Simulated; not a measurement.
# Te2AgSb, r2SCAN with spin-orbit coupling: a self-consistent calculation at fixed positions

Program: an electronic-structure code (development build), plane waves with its own PAW datasets. The cell is strained, with displaced atoms. It was generated, and needn't be a real material.

## Input

Lengths are in Å, energies in eV and positions fractional. Keys for the starting density, mixing and convergence are left out.

```yaml
crystal:
  lattice:
    - [4.319461, 0.000484, 0.019005]
    - [-2.159311, 3.748778, -0.011464]
    - [-2.128556, 1.245733, 7.034503]
  atoms:
    - { symbol: Te, position: [0.215384, 0.754629, 0.66582] }
    - { symbol: Te, position: [0.828018, 0.335919, 0.196315] }
    - { symbol: Ag, position: [0.554908, 0.492615, 0.500421] }
    - { symbol: Sb, position: [0.075646, 0.041662, 0.00368] }
kpoints:
  mp_grid: { grid: [5, 5, 3], shift: [0.0, 0.0, 0.0] }
magnetization:
  noncollinear: true
  spin_orbit: true
scf:
  occupations: { method: methfessel_paxton, width: 0.0177 }
hamiltonian:
  pseudopotentials: { kind: paw_fr }
  xc: r2scan
basis:
  ecutwfc: 500
```

## Result

- Free energy: -28050.9433 eV per cell, -7012.7358 eV per atom (its zero depends on the PAW datasets)
- Energy extrapolated to zero smearing: -28050.9433 eV per cell
- Valence electrons: 66
- k-points at the start of the run: 38
- Spin: spinor wavefunctions, with every site's spin moment under 0.01 μB

Electrons near each atom are the smooth valence density's integral over a sphere (radii in Å: Te 1.40, Ag 1.40, Sb 1.40). The spheres may overlap, only waves up to 11 Å⁻¹ are summed, and the values aren't ionic charges.

| Atom | Electrons |
|---|---|
| Te 1 | 14.15 |
| Te 2 | 14.15 |
| Ag 3 | 18.07 |
| Sb 4 | 12.98 |

Long-wave Fourier components of the smooth valence density, as the integral over the cell of the density times exp(-iG·r), in electrons:

| h k l | d, Å | Re | Im |
|---|---|---|---|
| 0 0 1 | 7.045 | -6.76 | -1.27 |
| 0 1 0 | 3.692 | -9.74 | -1.76 |
| 1 0 0 | 3.690 | 3.16 | -0.87 |
| 1 -1 -1 | 3.680 | -3.26 | 3.52 |
| 1 -1 0 | 3.537 | 1.66 | -10.6 |
| 0 1 1 | 3.532 | 3.70 | -5.16 |
| 0 0 2 | 3.522 | 10.4 | -16.5 |
| 1 0 -1 | 3.520 | 4.75 | 2.03 |
| 1 0 1 | 3.065 | 36.4 | -3.68 |
| 0 1 -1 | 3.059 | 35.7 | -13.9 |
| 1 -1 -2 | 3.042 | 34.8 | -18.7 |
| 1 -1 1 | 2.813 | -0.16 | 4.56 |
| 0 1 2 | 2.803 | 2.29 | 1.20 |
| 1 0 -2 | 2.792 | -5.27 | 2.93 |

This state isn't known to be the ground state.
